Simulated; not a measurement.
# Cu2Cs2S4, PBE: a self-consistent calculation at fixed positions

Program: an electronic-structure code (development build), plane waves with its own PAW datasets. The cell is a known structure type with other elements put in, at an estimated volume. It was generated, and needn't be a real material.

## Input

Lengths are in Å, energies in eV and positions fractional. Keys for the starting density, mixing and convergence are left out.

```yaml
crystal:
  lattice:
    - [5.922313, 0.0, 0.0]
    - [0.0, 5.922313, 0.0]
    - [0.0, 0.0, 5.836906]
  atoms:
    - { symbol: Cu, position: [0.0, 0.0, 0.0], spin: 1, spin_axis: [1.0, 0.0, 0.0] }
    - { symbol: Cu, position: [0.5, 0.5, 0.0], spin: 1, spin_axis: [-0.5, 0.86602, 0.0] }
    - { symbol: Cs, position: [0.5, 0.0, 0.5] }
    - { symbol: Cs, position: [0.0, 0.5, 0.5] }
    - { symbol: S, position: [0.25, 0.25, 0.19] }
    - { symbol: S, position: [0.25, 0.75, 0.81] }
    - { symbol: S, position: [0.75, 0.75, 0.19] }
    - { symbol: S, position: [0.75, 0.25, 0.81] }
kpoints:
  mp_grid: { grid: [3, 3, 3], shift: [0.0, 0.0, 0.0] }
magnetization:
  noncollinear: true
  spin_orbit: false
scf:
  occupations: { method: fermi_dirac, width: 0.0419 }
hamiltonian:
  pseudopotentials: { kind: paw }
  xc: pbe
basis:
  ecutwfc: 420
```

## Result

- Free energy: -28198.1530 eV per cell, -3524.7691 eV per atom (its zero depends on the PAW datasets)
- Energy extrapolated to zero smearing: -28198.1192 eV per cell
- Valence electrons: 80
- k-points at the start of the run: 6
- Spin: spinor wavefunctions
- Total spin moment of the cell: about (0.4, 0.7, 0.0) μB

Electrons near each atom are the smooth valence density's integral over a sphere (radii in Å: Cu 1.40, Cs 1.40, S 1.32). The spheres may overlap, only waves up to 11 Å⁻¹ are summed, and the values aren't ionic charges. The spin moments are the program's own, under a smooth weight round each atom that overlaps its neighbours', so an atom can show some of a neighbour's spin and they needn't add up to the total.

| Atom | Electrons | Spin moment (x, y, z), μB |
|---|---|---|
| Cu 1 | 18.49 | 0.03, 0.05, 0.00 |
| Cu 2 | 18.49 | 0.03, 0.05, 0.00 |
| Cs 3 | 6.83 | 0.01, 0.03, 0.00 |
| Cs 4 | 6.83 | 0.01, 0.03, 0.00 |
| S 5 | 5.30 | 0.05, 0.09, 0.00 |
| S 6 | 5.30 | 0.05, 0.09, 0.00 |
| S 7 | 5.30 | 0.05, 0.09, 0.00 |
| S 8 | 5.30 | 0.05, 0.09, 0.00 |

Long-wave Fourier components of the smooth valence density, as its integral over the cell times exp(-iG·r), in electrons:

| h k l | d, Å | Re | Im |
|---|---|---|---|
| 0 0 1 | 5.837 | 29.2 | 0.00 |
| 1 1 0 | 4.188 | 22.5 | 0.00 |
| 1 -1 0 | 4.188 | 22.5 | 0.00 |
| 1 1 1 | 3.403 | 38.0 | 11.9 |
| 1 1 -1 | 3.403 | 38.0 | -11.9 |
| 1 -1 1 | 3.403 | 38.0 | -11.9 |
| 1 -1 -1 | 3.403 | 38.0 | 11.9 |
| 0 2 0 | 2.961 | 24.4 | 0.00 |
| 2 0 0 | 2.961 | 24.4 | 0.00 |
| 0 0 2 | 2.918 | 26.9 | 0.00 |
| 0 2 1 | 2.641 | 20.0 | 0.00 |
| 0 2 -1 | 2.641 | 20.0 | 0.00 |
| 2 0 1 | 2.641 | 20.0 | 0.00 |
| 2 0 -1 | 2.641 | 20.0 | 0.00 |

This state isn't known to be the ground state.
